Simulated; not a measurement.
# Tl4O2, r2SCAN: a self-consistent calculation at fixed positions

Program: an electronic-structure code (development build), plane waves with its own PAW datasets. The cell is strained, with displaced atoms. It was generated, and needn't be a real material.

## Input

Lengths are in Å, energies in eV and positions fractional. Keys for the starting density, mixing and convergence are left out.

```yaml
crystal:
  lattice:
    - [1.817919, 3.079981, -0.023956]
    - [-1.773042, 3.054072, 0.005677]
    - [-0.121265, -2.082543, 13.307967]
  atoms:
    - { symbol: Tl, position: [0.319088, 0.268191, 0.881129] }
    - { symbol: Tl, position: [0.697668, 0.704626, 0.135368] }
    - { symbol: Tl, position: [0.131494, 0.070488, 0.354857] }
    - { symbol: Tl, position: [0.897707, 0.910467, 0.633089] }
    - { symbol: O, position: [0.438921, 0.374617, 0.243744] }
    - { symbol: O, position: [0.568754, 0.596839, 0.740324] }
kpoints:
  mp_grid: { grid: [6, 6, 2], shift: [0.5, 0.0, 0.0] }
magnetization:
  spin_polarized: false
scf:
  occupations: { method: fermi_dirac, width: 0.0111 }
  lower_state_search: "off"
hamiltonian:
  pseudopotentials: { kind: paw }
  xc: r2scan
basis:
  ecutwfc: 500
```

## Result

- Free energy: -46969.9635 eV per cell, -7828.3273 eV per atom (its zero depends on the PAW datasets)
- Energy extrapolated to zero smearing: -46969.9635 eV per cell
- Valence electrons: 64
- k-points at the start of the run: 36
- Spin: not polarised

Electrons near each atom are the smooth valence density's integral over a sphere (radii in Å: Tl 1.40, O 0.95). The spheres may overlap, only waves up to 11 Å⁻¹ are summed, and the values aren't ionic charges.

| Atom | Electrons |
|---|---|
| Tl 1 | 11.14 |
| Tl 2 | 11.22 |
| Tl 3 | 11.21 |
| Tl 4 | 11.20 |
| O 5 | 5.57 |
| O 6 | 5.51 |

Long-wave Fourier components of the smooth valence density, as the integral over the cell of the density times exp(-iG·r), in electrons:

| h k l | d, Å | Re | Im |
|---|---|---|---|
| 0 0 1 | 13.300 | 1.23 | -1.49 |
| 0 0 2 | 6.650 | -15.9 | -1.46 |
| 0 0 3 | 4.434 | 2.94 | 3.96 |
| 0 0 4 | 3.325 | -19.7 | 2.77 |
| 1 0 0 | 3.105 | -3.27 | -0.46 |
| 1 0 -1 | 3.089 | -8.97 | -0.32 |
| 0 1 0 | 3.073 | 2.56 | -0.12 |
| 1 1 -1 | 3.059 | -3.67 | -0.88 |
| 0 1 -1 | 3.038 | -8.53 | -1.44 |
| 1 1 0 | 3.029 | -3.10 | -0.25 |
| 1 0 1 | 2.962 | -11.6 | 0.08 |
| 0 1 1 | 2.951 | -10.8 | -1.77 |
| 1 1 -2 | 2.936 | -9.59 | 2.59 |
| 1 0 -2 | 2.921 | -14.9 | 0.17 |

This state isn't known to be the ground state.
